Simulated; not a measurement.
# Te2Cr, a composed functional: a self-consistent calculation at fixed positions

Program: an electronic-structure code (development build), plane waves with its own PAW datasets. The cell is a crystal's, with a point defect. It was generated, and needn't be a real material.

## Input

Lengths are in Å, energies in eV and positions fractional. Keys for the starting density, mixing and convergence are left out.

```yaml
crystal:
  lattice:
    - [1.917717, 3.376552, -0.00397]
    - [-1.864511, 3.345833, 0.011833]
    - [-0.048734, -2.23189, 7.598451]
  atoms:
    - { symbol: Te, position: [0.142019, 0.135831, 0.42582], spin: 0.0 }
    - { symbol: Te, position: [0.270867, 0.259214, 0.787334], spin: 0.0 }
    - { symbol: Cr, position: [0.852185, 0.852607, 0.570472], spin: 3.0 }
kpoints:
  mp_grid: { grid: [3, 3, 1], shift: [0, 0, 0] }
magnetization:
  spin_polarized: true
scf:
  occupations: { method: fermi_dirac, width: 0.0524 }
hamiltonian:
  pseudopotentials: { kind: paw }
  xc:
    exchange: pbe
    correlation: pbe
    exx: [{ coeff: 0.16, omega: 0.946 }, { coeff: 0.129 }]
basis:
  ecutwfc: 420
```

## Result

The hybrid ran on the mesh above. Its free energy and density were then corrected to a 6×6×3 mesh, by adding the change that a PBE run showed between the two meshes.

- Free energy: -17341.0915 eV per cell, -5780.3638 eV per atom (its zero depends on the PAW datasets)
- Valence electrons: 46
- k-points at the start of the run: 5
- Spin: collinear
- Total spin moment of the cell: about 2.6 μB

Electrons near each atom are the smooth valence density's integral over a sphere (radii in Å: Te 1.40, Cr 1.40). The spheres may overlap, only waves up to 11 Å⁻¹ are summed, and the values aren't ionic charges. The spin moments are the program's own, from other spheres that don't overlap.

| Atom | Electrons | Spin moment, μB |
|---|---|---|
| Te 1 | 14.41 | -0.05 |
| Te 2 | 14.15 | -0.12 |
| Cr 3 | 13.64 | 3.03 |

Long-wave Fourier components of the smooth valence density, as its integral over the cell times exp(-iG·r), in electrons:

| h k l | d, Å | Re | Im |
|---|---|---|---|
| 0 0 1 | 7.601 | -21.3 | 13.2 |
| 0 0 2 | 3.800 | 3.48 | 5.74 |
| 1 1 -1 | 3.324 | 12.3 | 10.8 |
| 1 0 0 | 3.281 | 11.0 | -9.86 |
| 0 1 0 | 3.244 | 12.0 | -9.59 |
| 1 1 0 | 3.226 | -14.3 | 1.52 |
| 1 0 -1 | 3.192 | -13.8 | -0.98 |
| 0 1 -1 | 3.139 | -13.9 | -1.79 |
| 1 1 -2 | 2.892 | -7.86 | 2.00 |
| 1 0 1 | 2.861 | -7.85 | -3.73 |
| 0 1 1 | 2.849 | -7.76 | -3.41 |
| 1 1 1 | 2.709 | -7.28 | -8.23 |
| 1 0 -2 | 2.691 | -7.00 | 8.20 |
| 0 1 -2 | 2.649 | -7.13 | 7.80 |

This state isn't known to be the ground state.
